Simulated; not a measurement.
# Li4Ge2Hf, PBE: a self-consistent calculation at fixed positions

Program: an electronic-structure code (development build), plane waves with its own PAW datasets. The cell is a known structure type with other elements put in, then strained and with its atoms displaced. It was generated, and needn't be a real material.

## Input

Lengths are in Å, energies in eV and positions fractional. Keys for the starting density, mixing and convergence are left out.

```yaml
crystal:
  lattice:
    - [4.913198, 0.000797, 0.040652]
    - [-2.455909, 4.210577, -0.038507]
    - [-2.404183, 1.37631, 6.220296]
  atoms:
    - { symbol: Li, position: [0.841402, 0.20927, 0.396491] }
    - { symbol: Li, position: [0.230043, 0.791063, 0.639283] }
    - { symbol: Li, position: [0.923765, 0.085803, 0.770287] }
    - { symbol: Li, position: [0.060836, 0.923482, 0.210131] }
    - { symbol: Ge, position: [0.628494, 0.351624, 0.901513] }
    - { symbol: Ge, position: [0.344294, 0.628235, 0.09334] }
    - { symbol: Hf, position: [0.477308, 0.485636, 0.481325] }
kpoints:
  mp_grid: { grid: [4, 5, 3], shift: [0.5, 0.0, 0.5] }
magnetization:
  spin_polarized: false
scf:
  occupations: { method: fermi_dirac }
  lower_state_search: "off"
hamiltonian:
  pseudopotentials: { kind: paw }
  xc: pbe
basis:
  ecutwfc: 420
```

## Result

- Free energy: -25128.7839 eV per cell, -3589.8263 eV per atom (its zero depends on the PAW datasets)
- Energy extrapolated to zero smearing: -25128.6977 eV per cell
- Valence electrons: 66
- k-points at the start of the run: 30
- Spin: not polarised

Electrons near each atom are the smooth valence density's integral over a sphere (radii in Å: Li 1.40, Ge 1.40, Hf 1.40). The spheres may overlap, only waves up to 11 Å⁻¹ are summed, and the values aren't ionic charges.

| Atom | Electrons |
|---|---|
| Li 1 | 2.81 |
| Li 2 | 2.75 |
| Li 3 | 2.62 |
| Li 4 | 2.60 |
| Ge 5 | 12.73 |
| Ge 6 | 12.90 |
| Hf 7 | 24.03 |

Long-wave Fourier components of the smooth valence density, as its integral over the cell times exp(-iG·r), in electrons:

| h k l | d, Å | Re | Im |
|---|---|---|---|
| 0 0 1 | 6.246 | -5.16 | -1.93 |
| 1 0 0 | 4.148 | -29.0 | -4.35 |
| 1 -1 -1 | 4.121 | -31.7 | 1.23 |
| 0 1 0 | 4.116 | -30.0 | -2.85 |
| 1 -1 0 | 3.892 | 14.8 | 1.96 |
| 1 0 -1 | 3.852 | 16.9 | 0.78 |
| 0 1 1 | 3.828 | 16.4 | 4.45 |
| 1 0 1 | 3.161 | -1.27 | 2.08 |
| 0 1 -1 | 3.145 | -0.75 | -1.09 |
| 0 0 2 | 3.123 | 20.7 | 3.82 |
| 1 -1 -2 | 3.116 | -1.00 | -2.99 |
| 1 -1 1 | 2.835 | -8.02 | -4.04 |
| 1 0 -2 | 2.795 | -6.18 | 2.20 |
| 0 1 2 | 2.788 | -5.60 | -5.39 |

This state isn't known to be the ground state.
